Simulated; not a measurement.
# P2Ag2O8, PBE: a self-consistent calculation at fixed positions

Program: an electronic-structure code (development build), plane waves with its own PAW datasets. The cell is a slab in vacuum. It was generated, and needn't be a real material.

## Input

Lengths are in Å, energies in eV and positions fractional. Keys for the starting density, mixing and convergence are left out.

```yaml
crystal:
  lattice:
    - [6.675424, 0.0, 0.0]
    - [-0.066681, -4.522945, 0.0]
    - [0.0, 0.0, 21.2112555]
  atoms:
    - { symbol: P, position: [0.740452, 0.342728, 0.57056166] }
    - { symbol: P, position: [0.23095, 0.300419, 0.42943834] }
    - { symbol: Ag, position: [0.005069, 0.833682, 0.50328741] }
    - { symbol: Ag, position: [0.506225, 0.800883, 0.50444098] }
    - { symbol: O, position: [0.743694, 0.677517, 0.44780231] }
    - { symbol: O, position: [0.23034, 0.9251, 0.55669525] }
    - { symbol: O, position: [0.262223, 0.617145, 0.46190215] }
    - { symbol: O, position: [0.746657, 0.038869, 0.54815283] }
    - { symbol: O, position: [0.91623, 0.499615, 0.55399495] }
    - { symbol: O, position: [0.427895, 0.160319, 0.45787026] }
    - { symbol: O, position: [0.063914, 0.153792, 0.45097772] }
    - { symbol: O, position: [0.568824, 0.483695, 0.55533714] }
kpoints:
  mp_grid: { grid: [3, 4, 1], shift: [0.0, 0.5, 0.0] }
magnetization:
  spin_polarized: false
scf:
  occupations: { method: fermi_dirac }
hamiltonian:
  pseudopotentials: { kind: paw }
  xc: pbe
basis:
  ecutwfc: 420
efield:
  axis: 3
  dipole_correction: true
```

## Result

- Free energy: -21214.3478 eV per cell, -1767.8623 eV per atom (its zero depends on the PAW datasets)
- Energy extrapolated to zero smearing: -21214.2658 eV per cell
- Valence electrons: 96
- k-points at the start of the run: 6
- Spin: not polarised

Electrons near each atom are the smooth valence density's integral over a sphere (radii in Å: P 1.39, Ag 1.40, O 0.95). The spheres may overlap, only waves up to 11 Å⁻¹ are summed, and the values aren't ionic charges.

| Atom | Electrons |
|---|---|
| P 1 | 10.52 |
| P 2 | 8.70 |
| Ag 3 | 18.78 |
| Ag 4 | 18.70 |
| O 5 | 5.39 |
| O 6 | 5.45 |
| O 7 | 5.81 |
| O 8 | 5.96 |
| O 9 | 6.05 |
| O 10 | 5.80 |
| O 11 | 6.12 |
| O 12 | 6.16 |

Long-wave Fourier components of the smooth valence density, as its integral over the cell times exp(-iG·r), in electrons:

| h k l | d, Å | Re | Im |
|---|---|---|---|
| 0 0 1 | 21.211 | -91.8 | 2.06 |
| 0 0 2 | 10.606 | 80.2 | -3.72 |
| 0 0 3 | 7.070 | -63.5 | 4.67 |
| 1 0 0 | 6.675 | 0.01 | 0.70 |
| 1 0 1 | 6.367 | -5.22 | -0.89 |
| 1 0 -1 | 6.367 | 5.35 | -0.20 |
| 1 0 2 | 5.649 | 9.26 | 0.69 |
| 1 0 -2 | 5.649 | -9.79 | -0.46 |
| 0 0 4 | 5.303 | 44.8 | -4.74 |
| 1 0 3 | 4.854 | -11.5 | -0.11 |
| 1 0 -3 | 4.854 | 12.6 | 1.16 |
| 0 1 0 | 4.523 | 8.93 | 22.8 |
| 0 1 1 | 4.423 | -10.4 | -23.5 |
| 0 1 -1 | 4.423 | -7.95 | -22.7 |

This state isn't known to be the ground state.
